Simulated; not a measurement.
# O6Ca2Ir2, a composed functional: a self-consistent calculation at fixed positions

Program: an electronic-structure code (development build), plane waves with its own PAW datasets. The cell is a known structure type with other elements put in, at an estimated volume. It was generated, and needn't be a real material.

## Input

Lengths are in Å, energies in eV and positions fractional. Keys for the starting density, mixing and convergence are left out.

```yaml
crystal:
  lattice:
    - [3.07143497, 0.0, 0.0]
    - [1.53571699, -4.87385669, 0.0]
    - [0.0, 0.0, -7.22414559]
  atoms:
    - { symbol: O, position: [0.916, 0.168, 0.75] }
    - { symbol: O, position: [0.084, 0.832, 0.25] }
    - { symbol: Ca, position: [0.2508, 0.4984, 0.75] }
    - { symbol: Ca, position: [0.7492, 0.5016, 0.25] }
    - { symbol: O, position: [0.6245, 0.751, 0.9553] }
    - { symbol: O, position: [0.3755, 0.249, 0.4553] }
    - { symbol: O, position: [0.3755, 0.249, 0.0447] }
    - { symbol: O, position: [0.6245, 0.751, 0.5447] }
    - { symbol: Ir, position: [0.0, 0.0, 0.0] }
    - { symbol: Ir, position: [0.0, 0.0, 0.5] }
kpoints:
  mp_grid: { grid: [6, 4, 3], shift: [0.5, 0.5, 0.5] }
magnetization:
  spin_polarized: false
scf:
  occupations: { method: fermi_dirac, width: 0.0121 }
  lower_state_search: "off"
hamiltonian:
  pseudopotentials: { kind: paw }
  xc: { exchange: rpw86, correlation: lda }
basis:
  ecutwfc: 420
```

## Result

- Free energy: -31405.7299 eV per cell, -3140.5730 eV per atom (its zero depends on the PAW datasets)
- Energy extrapolated to zero smearing: -31405.7261 eV per cell
- Valence electrons: 90
- k-points at the start of the run: 24
- Spin: not polarised

Electrons near each atom are the smooth valence density's integral over a sphere (radii in Å: O 0.95, Ca 1.40, Ir 1.40). The spheres may overlap, only waves up to 11 Å⁻¹ are summed, and the values aren't ionic charges.

| Atom | Electrons |
|---|---|
| O 1 | 5.85 |
| O 2 | 5.85 |
| Ca 3 | 8.75 |
| Ca 4 | 8.75 |
| O 5 | 5.83 |
| O 6 | 5.83 |
| O 7 | 5.83 |
| O 8 | 5.83 |
| Ir 9 | 16.65 |
| Ir 10 | 16.65 |

Long-wave Fourier components of the smooth valence density, as its integral over the cell times exp(-iG·r), in electrons:

| h k l | d, Å | Re | Im |
|---|---|---|---|
| 0 1 0 | 4.874 | 17.0 | 0.00 |
| 0 1 1 | 4.040 | 3.37 | 0.00 |
| 0 1 -1 | 4.040 | -3.37 | 0.00 |
| 0 0 2 | 3.612 | 16.6 | 0.00 |
| 1 0 0 | 2.929 | 14.2 | 0.00 |
| 1 1 0 | 2.929 | 14.2 | 0.00 |
| 0 1 2 | 2.902 | 25.7 | 0.00 |
| 0 1 -2 | 2.902 | 25.7 | 0.00 |
| 1 0 1 | 2.715 | 2.83 | 0.00 |
| 1 0 -1 | 2.715 | -2.83 | 0.00 |
| 1 1 1 | 2.715 | -2.83 | 0.00 |
| 1 1 -1 | 2.715 | 2.83 | 0.00 |
| 0 2 0 | 2.437 | 5.31 | 0.00 |
| 0 2 1 | 2.309 | 5.91 | 0.00 |

This state isn't known to be the ground state.
